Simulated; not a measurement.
# CoN2C2Se2, r2SCAN: a self-consistent calculation at fixed positions

Program: an electronic-structure code (development build), plane waves with its own PAW datasets. The cell is a known structure type with other elements put in, at an estimated volume. It was generated, and needn't be a real material.

## Input

Lengths are in Å, energies in eV and positions fractional. Keys for the starting density, mixing and convergence are left out.

```yaml
crystal:
  lattice:
    - [0.0, 3.81065, 0.0]
    - [5.451786, -1.905325, 0.0]
    - [1.785468, 0.0, -6.050846]
  atoms:
    - { symbol: Co, position: [0.0, 0.0, 0.0] }
    - { symbol: "N", position: [0.86201, 0.72402, 0.82944] }
    - { symbol: "N", position: [0.13799, 0.27598, 0.17056] }
    - { symbol: C, position: [0.7618, 0.5236, 0.7829] }
    - { symbol: C, position: [0.2382, 0.4764, 0.2171] }
    - { symbol: Se, position: [0.6218, 0.2436, 0.739] }
    - { symbol: Se, position: [0.3782, 0.7564, 0.261] }
kpoints:
  mp_grid: { grid: [5, 4, 3], shift: [0.0, 0.5, 0.5] }
magnetization:
  spin_polarized: false
scf:
  occupations: { method: fermi_dirac, width: 0.0718 }
  lower_state_search: "off"
hamiltonian:
  pseudopotentials: { kind: paw }
  xc: r2scan
basis:
  ecutwfc: 500
```

## Result

- Free energy: -17356.8093 eV per cell, -2479.5442 eV per atom (its zero depends on the PAW datasets)
- Energy extrapolated to zero smearing: -17356.7616 eV per cell
- Valence electrons: 67
- k-points at the start of the run: 30
- Spin: not polarised

Electrons near each atom are the smooth valence density's integral over a sphere (radii in Å: Co 1.39, N 1.02, C 1.06, Se 1.40). The spheres may overlap, only waves up to 11 Å⁻¹ are summed, and the values aren't ionic charges.

| Atom | Electrons |
|---|---|
| Co 1 | 16.42 |
| N 2 | 5.23 |
| N 3 | 5.23 |
| C 4 | 4.86 |
| C 5 | 4.86 |
| Se 6 | 15.60 |
| Se 7 | 15.60 |

Long-wave Fourier components of the smooth valence density, as its integral over the cell times exp(-iG·r), in electrons:

| h k l | d, Å | Re | Im |
|---|---|---|---|
| 0 0 1 | 6.051 | 19.3 | 0.00 |
| 0 1 0 | 5.229 | 8.41 | 0.00 |
| 0 1 1 | 4.663 | 31.1 | 0.00 |
| 1 0 0 | 3.580 | 1.59 | 0.00 |
| 1 -1 0 | 3.580 | 1.59 | 0.00 |
| 0 1 -1 | 3.497 | -4.70 | 0.00 |
| 1 0 1 | 3.221 | -8.71 | 0.00 |
| 1 -1 -1 | 3.221 | -8.71 | 0.00 |
| 0 0 2 | 3.025 | -16.7 | 0.00 |
| 0 1 2 | 3.014 | 7.56 | 0.00 |
| 1 0 -1 | 2.958 | 39.1 | 0.00 |
| 1 -1 1 | 2.958 | 39.1 | 0.00 |
| 0 2 1 | 2.694 | 15.9 | 0.00 |
| 0 2 0 | 2.614 | -10.2 | 0.00 |

This state isn't known to be the ground state.
